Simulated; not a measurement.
# BaSb2O8Zr, a composed functional: a self-consistent calculation at fixed positions

Program: an electronic-structure code (development build), plane waves with its own PAW datasets. The cell is a known structure type with other elements put in, at an estimated volume. It was generated, and needn't be a real material.

## Input

Lengths are in Å, energies in eV and positions fractional. Keys for the starting density, mixing and convergence are left out.

```yaml
crystal:
  lattice:
    - [5.483051, 0.0, 0.0]
    - [-2.741526, 4.748462, 0.0]
    - [0.0, 0.0, 8.219057]
  atoms:
    - { symbol: Ba, position: [0.0, 0.0, 0.0] }
    - { symbol: Sb, position: [0.3333, 0.6667, 0.732] }
    - { symbol: Sb, position: [0.6667, 0.3333, 0.268] }
    - { symbol: O, position: [0.3333, 0.6667, 0.9298] }
    - { symbol: O, position: [0.6667, 0.3333, 0.0702] }
    - { symbol: Zr, position: [0.0, 0.0, 0.5] }
    - { symbol: O, position: [0.1745, 0.349, 0.6655] }
    - { symbol: O, position: [0.651, 0.8255, 0.6655] }
    - { symbol: O, position: [0.1745, 0.8255, 0.6655] }
    - { symbol: O, position: [0.349, 0.1745, 0.3345] }
    - { symbol: O, position: [0.8255, 0.651, 0.3345] }
    - { symbol: O, position: [0.8255, 0.1745, 0.3345] }
kpoints:
  mp_grid: { grid: [4, 4, 3], shift: [0.0, 0.0, 0.5] }
magnetization:
  spin_polarized: false
scf:
  occupations: { method: fermi_dirac, width: 0.0167 }
  lower_state_search: "off"
hamiltonian:
  pseudopotentials: { kind: paw }
  xc:
    exchange: { pbe: { weight: 1.0, kappa: 1.205, mu: 0.1326 } }
    correlation: lda
basis:
  ecutwfc: 420
```

## Result

- Free energy: -27575.2043 eV per cell, -2297.9337 eV per atom (its zero depends on the PAW datasets)
- Energy extrapolated to zero smearing: -27575.2043 eV per cell
- Valence electrons: 100
- k-points at the start of the run: 17
- Spin: not polarised

Electrons near each atom are the smooth valence density's integral over a sphere (radii in Å: Ba 1.40, Sb 1.40, O 0.95, Zr 1.40). The spheres may overlap, only waves up to 11 Å⁻¹ are summed, and the values aren't ionic charges.

| Atom | Electrons |
|---|---|
| Ba 1 | 7.25 |
| Sb 2 | 17.59 |
| Sb 3 | 17.59 |
| O 4 | 5.97 |
| O 5 | 5.97 |
| Zr 6 | 10.01 |
| O 7 | 6.09 |
| O 8 | 6.09 |
| O 9 | 6.09 |
| O 10 | 6.09 |
| O 11 | 6.09 |
| O 12 | 6.09 |

Long-wave Fourier components of the smooth valence density, as its integral over the cell times exp(-iG·r), in electrons:

| h k l | d, Å | Re | Im |
|---|---|---|---|
| 0 0 1 | 8.219 | -12.4 | 0.00 |
| 1 -1 0 | 4.748 | 1.10 | 0.00 |
| 0 1 0 | 4.748 | 1.12 | 0.00 |
| 1 0 0 | 4.748 | 1.12 | 0.00 |
| 1 -1 1 | 4.112 | -39.0 | 0.00 |
| 1 -1 -1 | 4.112 | 23.3 | 0.00 |
| 0 1 1 | 4.112 | -39.0 | 0.00 |
| 0 1 -1 | 4.112 | 23.3 | 0.00 |
| 1 0 1 | 4.112 | 23.3 | 0.00 |
| 1 0 -1 | 4.112 | -39.0 | 0.00 |
| 0 0 2 | 4.109 | -16.5 | 0.00 |
| 1 -1 2 | 3.107 | 18.9 | 0.00 |
| 1 -1 -2 | 3.107 | 8.72 | 0.00 |
| 0 1 2 | 3.107 | 18.9 | 0.00 |

This state isn't known to be the ground state.
